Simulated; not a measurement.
# Sm2S2, r2SCAN +U: a self-consistent calculation at fixed positions

Program: an electronic-structure code (development build), plane waves with its own PAW datasets. The cell matches entry 1537773 of the Crystallography Open Database, at 0.970 times its volume per atom.

## Input

Lengths are in Å, energies in eV and positions fractional. Keys for the starting density, mixing and convergence are left out.

```yaml
crystal:
  lattice:
    - [2.82119131, 2.82119131, 5.64238261]
    - [5.64238261, 2.82119131, 2.82119131]
    - [2.82119131, 5.64238261, 2.82119131]
  atoms:
    - { symbol: Sm, position: [0.25, 0.25, 0.25], spin: 0.22 }
    - { symbol: Sm, position: [0.75, 0.75, 0.75], spin: 0.22 }
    - { symbol: S, position: [0.0, 0.0, 0.0], spin: 0.22 }
    - { symbol: S, position: [0.5, 0.5, 0.5], spin: 0.22 }
kpoints:
  mp_grid: { grid: [5, 5, 5], shift: [0.0, 0.0, 0.0] }
magnetization:
  spin_polarized: true
scf:
  occupations: { method: fermi_dirac }
  lower_state_search: "off"
hamiltonian:
  pseudopotentials: { kind: paw }
  xc: r2scan
  hubbard:
    projectors: all-electron-ortho-atomic
    sites: [{ species: Sm, l: f, u_eff: 4.88 }]
basis:
  ecutwfc: 500
```

## Result

- Free energy: -18336.4584 eV per cell, -4584.1146 eV per atom (its zero depends on the PAW datasets)
- Valence electrons: 44
- Spin: collinear
- Total spin moment of the cell: about 11.9 μB

Electrons near each atom are the smooth valence density's integral over a sphere (radii in Å: Sm 1.40, S 1.32). The spheres may overlap, only waves up to 11 Å⁻¹ are summed, and the values aren't ionic charges. The spin moments are the program's own, from other spheres that don't overlap.

| Atom | Electrons | Spin moment, μB |
|---|---|---|
| Sm 1 | 13.91 | 5.77 |
| Sm 2 | 13.91 | 5.77 |
| S 3 | 5.54 | -0.07 |
| S 4 | 5.54 | -0.07 |

Long-wave Fourier components of the smooth valence density, as its integral over the cell times exp(-iG·r), in electrons:

| h k l | d, Å | Re | Im |
|---|---|---|---|
| 2 2 2 | 3.258 | -12.9 | 0.00 |
| 1 0 1 | 3.258 | -12.9 | 0.00 |
| 0 1 1 | 3.258 | -12.9 | 0.00 |
| 1 1 0 | 3.258 | -12.9 | 0.00 |
| 1 1 2 | 2.821 | 21.6 | 0.00 |
| 2 1 1 | 2.821 | 21.6 | 0.00 |
| 1 2 1 | 2.821 | 21.6 | 0.00 |
| 3 2 3 | 1.995 | 12.0 | 0.00 |
| 2 3 3 | 1.995 | 12.0 | 0.00 |
| 3 3 2 | 1.995 | 12.0 | 0.00 |
| 0 1 -1 | 1.995 | 11.9 | 0.00 |
| 1 0 -1 | 1.995 | 11.9 | 0.00 |
| 1 -1 0 | 1.995 | 11.9 | 0.00 |
| 3 3 4 | 1.701 | -7.19 | 0.00 |

This state isn't known to be the ground state. An open f shell has many self-consistent states, and a run often ends in a higher one.
